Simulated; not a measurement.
# N2CeSr, PBE: a self-consistent calculation at fixed positions

Program: an electronic-structure code (development build), plane waves with its own PAW datasets. The cell is strained, with displaced atoms. It was generated, and needn't be a real material.

## Input

Lengths are in Å, energies in eV and positions fractional. Keys for the starting density, mixing and convergence are left out.

```yaml
crystal:
  lattice:
    - [1.94182, 3.284876, 0.012442]
    - [-1.814364, 3.211289, -0.063152]
    - [-1.731909, 0.997508, 5.975634]
  atoms:
    - { symbol: "N", position: [0.279221, 0.523862, 0.715825] }
    - { symbol: "N", position: [0.779675, 0.467953, 0.304333] }
    - { symbol: Ce, position: [0.47532, 0.029082, 0.496532] }
    - { symbol: Sr, position: [0.011453, 0.969306, 0.991511] }
kpoints:
  mp_grid: { grid: [6, 6, 3], shift: [0.5, 0.0, 0.0] }
magnetization:
  spin_polarized: false
scf:
  occupations: { method: fermi_dirac, width: 0.0247 }
  lower_state_search: "off"
hamiltonian:
  pseudopotentials: { kind: paw }
  xc: pbe
basis:
  ecutwfc: 420
```

## Result

- Free energy: -10892.3373 eV per cell, -2723.0843 eV per atom (its zero depends on the PAW datasets)
- Energy extrapolated to zero smearing: -10892.3373 eV per cell
- Valence electrons: 32
- k-points at the start of the run: 54
- Spin: not polarised

Electrons near each atom are the smooth valence density's integral over a sphere (radii in Å: N 1.02, Ce 1.40, Sr 1.40). The spheres may overlap, only waves up to 11 Å⁻¹ are summed, and the values aren't ionic charges.

| Atom | Electrons |
|---|---|
| N 1 | 4.71 |
| N 2 | 4.71 |
| Ce 3 | 9.40 |
| Sr 4 | 8.10 |

Long-wave Fourier components of the smooth valence density, as its integral over the cell times exp(-iG·r), in electrons:

| h k l | d, Å | Re | Im |
|---|---|---|---|
| 0 0 1 | 6.018 | -3.90 | 0.40 |
| 1 0 0 | 3.268 | -0.01 | -1.20 |
| 1 1 0 | 3.204 | 1.25 | 0.54 |
| 0 1 1 | 3.122 | 0.72 | 1.93 |
| 1 0 -1 | 3.076 | 2.61 | 0.90 |
| 0 1 0 | 3.053 | 2.27 | -0.13 |
| 1 1 1 | 3.038 | 2.44 | 2.37 |
| 0 0 2 | 3.009 | 3.27 | 1.47 |
| 1 0 1 | 2.703 | 13.8 | -0.96 |
| 1 1 -1 | 2.657 | 13.2 | -0.46 |
| 0 1 2 | 2.555 | 12.4 | 0.07 |
| 0 1 -1 | 2.446 | 2.98 | 1.34 |
| 1 0 -2 | 2.405 | 3.37 | -1.08 |
| 1 1 2 | 2.394 | 2.41 | 0.13 |

This state isn't known to be the ground state.
